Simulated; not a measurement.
# S2CuSc, a composed functional: a self-consistent calculation at fixed positions

Program: an electronic-structure code (development build), plane waves with its own PAW datasets. The cell is a crystal's, with a point defect. It was generated, and needn't be a real material.

## Input

Lengths are in Å, energies in eV and positions fractional. Keys for the starting density, mixing and convergence are left out.

```yaml
crystal:
  lattice:
    - [1.845238, 3.192135, 0.006236]
    - [-1.846721, 3.192992, 0.006305]
    - [-0.000112, 0.011827, 6.02796]
  atoms:
    - { symbol: S, position: [0.330384, 0.341687, 0.769273] }
    - { symbol: Cu, position: [0.678596, 0.652293, 0.256449], spin: 1.0 }
    - { symbol: S, position: [0.361837, 0.333883, 0.421033] }
    - { symbol: Sc, position: [0.990366, 0.021876, 0.977856] }
kpoints:
  mp_grid: { grid: [3, 3, 2], shift: [0, 0, 0] }
magnetization:
  spin_polarized: true
scf:
  occupations: { method: fermi_dirac, width: 0.0368 }
hamiltonian:
  pseudopotentials: { kind: paw }
  xc: { preset: r2scan0, exx: 0.142 }
basis:
  ecutwfc: 500
```

## Result

The hybrid ran on the mesh above. Its free energy and density were then corrected to a 6×6×3 mesh, by adding the change that an r2SCAN run showed between the two meshes.

- Free energy: -10584.1580 eV per cell, -2646.0395 eV per atom (its zero depends on the PAW datasets)
- Valence electrons: 42
- k-points at the start of the run: 10
- Spin: collinear
- Total spin moment of the cell: about 0.1 μB

Electrons near each atom are the smooth valence density's integral over a sphere (radii in Å: S 1.32, Cu 1.40, Sc 1.40). The spheres may overlap, only waves up to 11 Å⁻¹ are summed, and the values aren't ionic charges. The spin moments are the program's own, from other spheres that don't overlap.

| Atom | Electrons | Spin moment, μB |
|---|---|---|
| S 1 | 5.66 | 0.01 |
| Cu 2 | 18.88 | 0.02 |
| S 3 | 5.54 | 0.01 |
| Sc 4 | 9.62 | 0.02 |

Long-wave Fourier components of the smooth valence density, as the integral over the cell of the density times exp(-iG·r), in electrons:

| h k l | d, Å | Re | Im |
|---|---|---|---|
| 0 0 1 | 6.028 | 4.78 | -13.9 |
| 0 1 0 | 3.197 | -5.17 | 6.55 |
| 1 0 0 | 3.196 | -3.21 | 9.29 |
| 1 1 0 | 3.192 | -3.09 | -8.46 |
| 0 0 2 | 3.014 | -9.61 | 5.86 |
| 0 1 1 | 2.826 | 19.6 | 8.56 |
| 1 1 1 | 2.826 | -6.75 | 5.38 |
| 1 0 1 | 2.826 | 21.1 | 7.75 |
| 0 1 -1 | 2.822 | -5.78 | -8.05 |
| 1 0 -1 | 2.821 | -6.73 | -5.41 |
| 1 1 -1 | 2.817 | 19.9 | -8.61 |
| 1 1 2 | 2.196 | 10.3 | 10.2 |
| 0 1 2 | 2.195 | 12.4 | -10.0 |
| 1 0 2 | 2.195 | 10.1 | -10.1 |

This state isn't known to be the ground state. The atoms' spin moments are those before the correction to the finer mesh.
